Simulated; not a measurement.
# Zn2Al4O8, PBE: a self-consistent calculation at fixed positions

Program: an electronic-structure code (development build), plane waves with its own PAW datasets. The cell matches entry 9006253 of the Crystallography Open Database, at 0.995 times its volume per atom.

## Input

Lengths are in Å, energies in eV and positions fractional. Keys for the starting density, mixing and convergence are left out.

```yaml
crystal:
  lattice:
    - [0.0, 4.0361, 4.0361]
    - [4.0361, 0.0, 4.0361]
    - [4.0361, 4.0361, 0.0]
  atoms:
    - { symbol: Zn, position: [0.125, 0.125, 0.125] }
    - { symbol: Zn, position: [0.875, 0.875, 0.875] }
    - { symbol: Al, position: [0.5, 0.5, 0.5] }
    - { symbol: Al, position: [0.0, 0.5, 0.5] }
    - { symbol: Al, position: [0.5, 0.5, 0.0] }
    - { symbol: Al, position: [0.5, 0.0, 0.5] }
    - { symbol: O, position: [0.2646, 0.2646, 0.2646] }
    - { symbol: O, position: [0.2938, 0.7354, 0.7354] }
    - { symbol: O, position: [0.2646, 0.2646, 0.7062] }
    - { symbol: O, position: [0.7354, 0.2938, 0.7354] }
    - { symbol: O, position: [0.7062, 0.2646, 0.2646] }
    - { symbol: O, position: [0.7354, 0.7354, 0.7354] }
    - { symbol: O, position: [0.2646, 0.7062, 0.2646] }
    - { symbol: O, position: [0.7354, 0.7354, 0.2938] }
kpoints:
  mp_grid: { grid: [4, 4, 4], shift: [0.0, 0.0, 0.0] }
magnetization:
  spin_polarized: false
scf:
  occupations: { method: fermi_dirac }
  lower_state_search: "off"
hamiltonian:
  pseudopotentials: { kind: paw }
  xc: pbe
basis:
  ecutwfc: 420
```

## Result

- Free energy: -13344.0606 eV per cell, -953.1472 eV per atom (its zero depends on the PAW datasets)
- Energy extrapolated to zero smearing: -13344.0606 eV per cell
- Valence electrons: 84
- k-points at the start of the run: 8
- Spin: not polarised

Electrons near each atom are the smooth valence density's integral over a sphere (radii in Å: Zn 1.40, Al 1.40, O 0.95). The spheres may overlap, only waves up to 11 Å⁻¹ are summed, and the values aren't ionic charges.

| Atom | Electrons |
|---|---|
| Zn 1 | 11.86 |
| Zn 2 | 11.86 |
| Al 3 | 3.91 |
| Al 4 | 3.91 |
| Al 5 | 3.91 |
| Al 6 | 3.91 |
| O 7 | 5.88 |
| O 8 | 5.88 |
| O 9 | 5.88 |
| O 10 | 5.88 |
| O 11 | 5.88 |
| O 12 | 5.88 |
| O 13 | 5.88 |
| O 14 | 5.88 |

Long-wave Fourier components of the smooth valence density, as its integral over the cell times exp(-iG·r), in electrons:

| h k l | d, Å | Re | Im |
|---|---|---|---|
| 0 0 1 | 4.660 | 5.44 | 0.00 |
| 0 1 0 | 4.660 | 5.44 | 0.00 |
| 1 0 0 | 4.660 | 5.44 | 0.00 |
| 1 1 1 | 4.660 | -5.44 | 0.00 |
| 0 1 -1 | 2.854 | 17.6 | 0.00 |
| 1 0 -1 | 2.854 | 17.6 | 0.00 |
| 1 1 2 | 2.854 | -17.6 | 0.00 |
| 1 2 1 | 2.854 | -17.6 | 0.00 |
| 1 -1 0 | 2.854 | 17.6 | 0.00 |
| 2 1 1 | 2.854 | -17.6 | 0.00 |
| 0 1 2 | 2.434 | -9.29 | 0.00 |
| 0 2 1 | 2.434 | -9.29 | 0.00 |
| 1 0 2 | 2.434 | -9.29 | 0.00 |
| 1 1 -1 | 2.434 | 9.29 | 0.00 |

This state isn't known to be the ground state.
